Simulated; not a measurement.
# Rh4Se8, r2SCAN: a self-consistent calculation at fixed positions

Program: an electronic-structure code (development build), plane waves with its own PAW datasets. The cell is strained, with displaced atoms. It was generated, and needn't be a real material.

## Input

Lengths are in Å, energies in eV and positions fractional. Keys for the starting density, mixing and convergence are left out.

```yaml
crystal:
  lattice:
    - [6.055102, -0.229251, 0.029667]
    - [-0.229251, 5.783955, 0.004138]
    - [0.029667, 0.004138, 6.173854]
  atoms:
    - { symbol: Rh, position: [0.993006, 0.992564, 0.047443] }
    - { symbol: Rh, position: [0.528861, 0.021862, 0.50174] }
    - { symbol: Rh, position: [0.535041, 0.510762, 0.940692] }
    - { symbol: Rh, position: [0.015631, 0.510251, 0.555414] }
    - { symbol: Se, position: [0.387334, 0.36697, 0.404901] }
    - { symbol: Se, position: [0.108617, 0.666557, 0.83784] }
    - { symbol: Se, position: [0.871477, 0.172508, 0.637158] }
    - { symbol: Se, position: [0.645903, 0.90932, 0.111548] }
    - { symbol: Se, position: [0.604529, 0.657748, 0.619251] }
    - { symbol: Se, position: [0.88847, 0.367195, 0.121971] }
    - { symbol: Se, position: [0.159359, 0.880387, 0.349096] }
    - { symbol: Se, position: [0.384508, 0.158746, 0.886446] }
kpoints:
  mp_grid: { grid: [3, 3, 3], shift: [0.0, 0.5, 0.5] }
magnetization:
  spin_polarized: false
scf:
  occupations: { method: fermi_dirac, width: 0.0452 }
  lower_state_search: "off"
hamiltonian:
  pseudopotentials: { kind: paw }
  xc: r2scan
basis:
  ecutwfc: 500
```

## Result

- Free energy: -69485.6850 eV per cell, -5790.4737 eV per atom (its zero depends on the PAW datasets)
- Energy extrapolated to zero smearing: -69485.6588 eV per cell
- Valence electrons: 196
- k-points at the start of the run: 14
- Spin: not polarised

Electrons near each atom are the smooth valence density's integral over a sphere (radii in Å: Rh 1.40, Se 1.40). The spheres may overlap, only waves up to 11 Å⁻¹ are summed, and the values aren't ionic charges.

| Atom | Electrons |
|---|---|
| Rh 1 | 16.85 |
| Rh 2 | 16.65 |
| Rh 3 | 16.66 |
| Rh 4 | 16.98 |
| Se 5 | 15.17 |
| Se 6 | 15.63 |
| Se 7 | 15.44 |
| Se 8 | 15.39 |
| Se 9 | 15.49 |
| Se 10 | 15.08 |
| Se 11 | 15.26 |
| Se 12 | 15.27 |

Long-wave Fourier components of the smooth valence density, as its integral over the cell times exp(-iG·r), in electrons:

| h k l | d, Å | Re | Im |
|---|---|---|---|
| 0 0 1 | 6.174 | -1.20 | 9.68 |
| 1 0 0 | 6.041 | -1.38 | 4.94 |
| 0 1 0 | 5.771 | 2.62 | -3.43 |
| 1 -1 0 | 4.344 | -5.61 | -1.65 |
| 1 0 1 | 4.339 | 4.45 | 2.47 |
| 1 0 -1 | 4.297 | 7.59 | 10.8 |
| 0 1 1 | 4.220 | 4.52 | -17.2 |
| 0 1 -1 | 4.212 | 8.17 | 18.9 |
| 1 1 0 | 4.021 | 1.62 | 4.66 |
| 1 -1 1 | 3.562 | 17.0 | -8.69 |
| 1 -1 -1 | 3.543 | 19.0 | -2.64 |
| 1 1 1 | 3.381 | 12.0 | -5.18 |
| 1 1 -1 | 3.357 | 15.8 | 1.45 |
| 0 0 2 | 3.087 | 34.8 | -8.35 |

This state isn't known to be the ground state.
